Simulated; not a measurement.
# TbBi2ClO4, r2SCAN: a self-consistent calculation at fixed positions

Program: an electronic-structure code (development build), plane waves with its own PAW datasets. The cell is strained, with displaced atoms. It was generated, and needn't be a real material.

## Input

Lengths are in Å, energies in eV and positions fractional. Keys for the starting density, mixing and convergence are left out.

```yaml
crystal:
  lattice:
    - [3.907169, 0.002162, -0.002893]
    - [0.002162, 3.906767, -0.003981]
    - [-0.006674, -0.009186, 9.008975]
  atoms:
    - { symbol: Tb, position: [0.944669, 0.951915, 0.006267] }
    - { symbol: Bi, position: [0.47234, 0.55686, 0.693646] }
    - { symbol: Bi, position: [0.543633, 0.481463, 0.270741] }
    - { symbol: Cl, position: [0.029277, 0.984361, 0.515639] }
    - { symbol: O, position: [0.501958, 0.993825, 0.844131] }
    - { symbol: O, position: [0.975821, 0.541623, 0.843494] }
    - { symbol: O, position: [0.507402, 0.03734, 0.161017] }
    - { symbol: O, position: [0.036274, 0.461092, 0.128965] }
kpoints:
  mp_grid: { grid: [5, 5, 2], shift: [0.0, 0.0, 0.0] }
magnetization:
  spin_polarized: false
scf:
  occupations: { method: fermi_dirac }
  lower_state_search: standard
hamiltonian:
  pseudopotentials: { kind: paw }
  xc: r2scan
basis:
  ecutwfc: 500
```

## Result

- Free energy: -38136.3043 eV per cell, -4767.0380 eV per atom (its zero depends on the PAW datasets)
- Energy extrapolated to zero smearing: -38136.3028 eV per cell
- Valence electrons: 80
- k-points at the start of the run: 26
- Spin: not polarised

Electrons near each atom are the smooth valence density's integral over a sphere (radii in Å: Tb 1.40, Bi 1.40, Cl 1.28, O 0.95). The spheres may overlap, only waves up to 11 Å⁻¹ are summed, and the values aren't ionic charges.

| Atom | Electrons |
|---|---|
| Tb 1 | 16.94 |
| Bi 2 | 12.59 |
| Bi 3 | 12.78 |
| Cl 4 | 6.22 |
| O 5 | 5.66 |
| O 6 | 5.66 |
| O 7 | 5.79 |
| O 8 | 5.70 |

Long-wave Fourier components of the smooth valence density, as its integral over the cell times exp(-iG·r), in electrons:

| h k l | d, Å | Re | Im |
|---|---|---|---|
| 0 0 1 | 9.009 | 18.4 | -0.15 |
| 0 0 2 | 4.505 | -5.54 | -6.54 |
| 1 0 0 | 3.907 | -1.67 | 4.68 |
| 0 1 0 | 3.907 | -0.89 | 5.92 |
| 0 1 -1 | 3.587 | 18.8 | 1.42 |
| 1 0 -1 | 3.587 | 10.2 | 4.36 |
| 1 0 1 | 3.583 | 16.0 | 6.16 |
| 0 1 1 | 3.582 | 4.81 | 2.23 |
| 0 0 3 | 3.003 | 1.05 | 1.47 |
| 0 1 -2 | 2.954 | 26.4 | 0.81 |
| 1 0 -2 | 2.954 | 31.4 | 0.84 |
| 1 0 2 | 2.949 | 25.9 | 2.97 |
| 0 1 2 | 2.948 | 24.3 | 4.28 |
| 1 1 0 | 2.764 | 8.87 | 5.36 |

This state isn't known to be the ground state.
